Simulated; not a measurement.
# Tl4Ba6Cl4O9, PBE: a self-consistent calculation at fixed positions

Program: an electronic-structure code (development build), plane waves with its own PAW datasets. The cell is a crystal's, with a point defect. It was generated, and needn't be a real material.

## Input

Lengths are in Å, energies in eV and positions fractional. Keys for the starting density, mixing and convergence are left out.

```yaml
crystal:
  lattice:
    - [-0.069479, 8.886848, -0.007385]
    - [4.268834, -0.034739, 0.000987]
    - [2.148908, -2.228315, -13.106892]
  atoms:
    - { symbol: Tl, position: [0.211539, 0.578597, 0.846518] }
    - { symbol: Tl, position: [0.689622, 0.585773, 0.832717] }
    - { symbol: Tl, position: [0.283667, 0.403779, 0.176964] }
    - { symbol: Tl, position: [0.797355, 0.416205, 0.165112] }
    - { symbol: Ba, position: [0.009565, 0.982636, 0.001714] }
    - { symbol: Ba, position: [0.500743, 0.999442, 0.989101] }
    - { symbol: Ba, position: [0.928842, 0.182141, 0.673209] }
    - { symbol: Ba, position: [0.418237, 0.178371, 0.662098] }
    - { symbol: Ba, position: [0.595073, 0.862255, 0.325871] }
    - { symbol: Ba, position: [0.096212, 0.826792, 0.325155] }
    - { symbol: Cl, position: [0.649872, 0.719031, 0.572306] }
    - { symbol: Cl, position: [0.142726, 0.693417, 0.575559] }
    - { symbol: Cl, position: [0.861734, 0.306235, 0.420653] }
    - { symbol: Cl, position: [0.346952, 0.269027, 0.424082] }
    - { symbol: O, position: [0.248759, 0.506449, 0.003896] }
    - { symbol: O, position: [0.744206, 0.5297, 0.012812] }
    - { symbol: O, position: [0.200417, 0.032867, 0.825209] }
    - { symbol: O, position: [0.705164, 0.111996, 0.827203] }
    - { symbol: O, position: [0.958555, 0.641028, 0.816207] }
    - { symbol: O, position: [0.293564, 0.914241, 0.181969] }
    - { symbol: O, position: [0.804427, 0.933805, 0.17937] }
    - { symbol: O, position: [0.545345, 0.420537, 0.176823] }
    - { symbol: O, position: [0.064126, 0.407578, 0.188295] }
kpoints:
  mp_grid: { grid: [2, 4, 2], shift: [0.5, 0.5, 0.0] }
magnetization:
  spin_polarized: false
scf:
  occupations: { method: methfessel_paxton, width: 0.0162 }
  lower_state_search: "off"
hamiltonian:
  pseudopotentials: { kind: paw }
  xc: pbe
basis:
  ecutwfc: 420
```

## Result

- Free energy: -90914.4248 eV per cell, -3952.8011 eV per atom (its zero depends on the PAW datasets)
- Energy extrapolated to zero smearing: -90914.4251 eV per cell
- Valence electrons: 194
- k-points at the start of the run: 8
- Spin: not polarised

Electrons near each atom are the smooth valence density's integral over a sphere (radii in Å: Tl 1.40, Ba 1.40, Cl 1.28, O 0.95). The spheres may overlap, only waves up to 11 Å⁻¹ are summed, and the values aren't ionic charges.

| Atom | Electrons |
|---|---|
| Tl 1 | 11.73 |
| Tl 2 | 11.42 |
| Tl 3 | 11.59 |
| Tl 4 | 11.56 |
| Ba 5 | 7.29 |
| Ba 6 | 7.30 |
| Ba 7 | 7.33 |
| Ba 8 | 7.31 |
| Ba 9 | 7.33 |
| Ba 10 | 7.36 |
| Cl 11 | 6.22 |
| Cl 12 | 6.23 |
| Cl 13 | 6.22 |
| Cl 14 | 6.24 |
| O 15 | 5.62 |
| O 16 | 5.62 |
| O 17 | 5.63 |
| O 18 | 5.57 |
| O 19 | 5.55 |
| O 20 | 5.62 |
| O 21 | 5.61 |
| O 22 | 5.53 |
| O 23 | 5.65 |

Long-wave Fourier components of the smooth valence density, as its integral over the cell times exp(-iG·r), in electrons:

| h k l | d, Å | Re | Im |
|---|---|---|---|
| 0 0 1 | 13.109 | 31.8 | -7.31 |
| 1 0 0 | 8.764 | 6.31 | -1.18 |
| 1 0 -1 | 7.916 | 4.18 | -2.43 |
| 1 0 1 | 6.785 | -0.63 | 3.02 |
| 0 0 2 | 6.555 | -23.0 | -2.97 |
| 1 0 -2 | 5.723 | -5.00 | -2.65 |
| 1 0 2 | 4.876 | -3.72 | 1.36 |
| 2 0 0 | 4.382 | -30.1 | -8.24 |
| 2 0 -1 | 4.379 | -28.7 | -5.15 |
| 0 0 3 | 4.370 | -31.8 | 7.09 |
| 0 1 0 | 4.213 | -19.0 | -0.70 |
| 0 1 1 | 4.213 | -21.5 | 6.28 |
| 1 0 -3 | 4.198 | -10.2 | 1.56 |
| 2 0 1 | 3.963 | -6.66 | -2.75 |

This state isn't known to be the ground state.
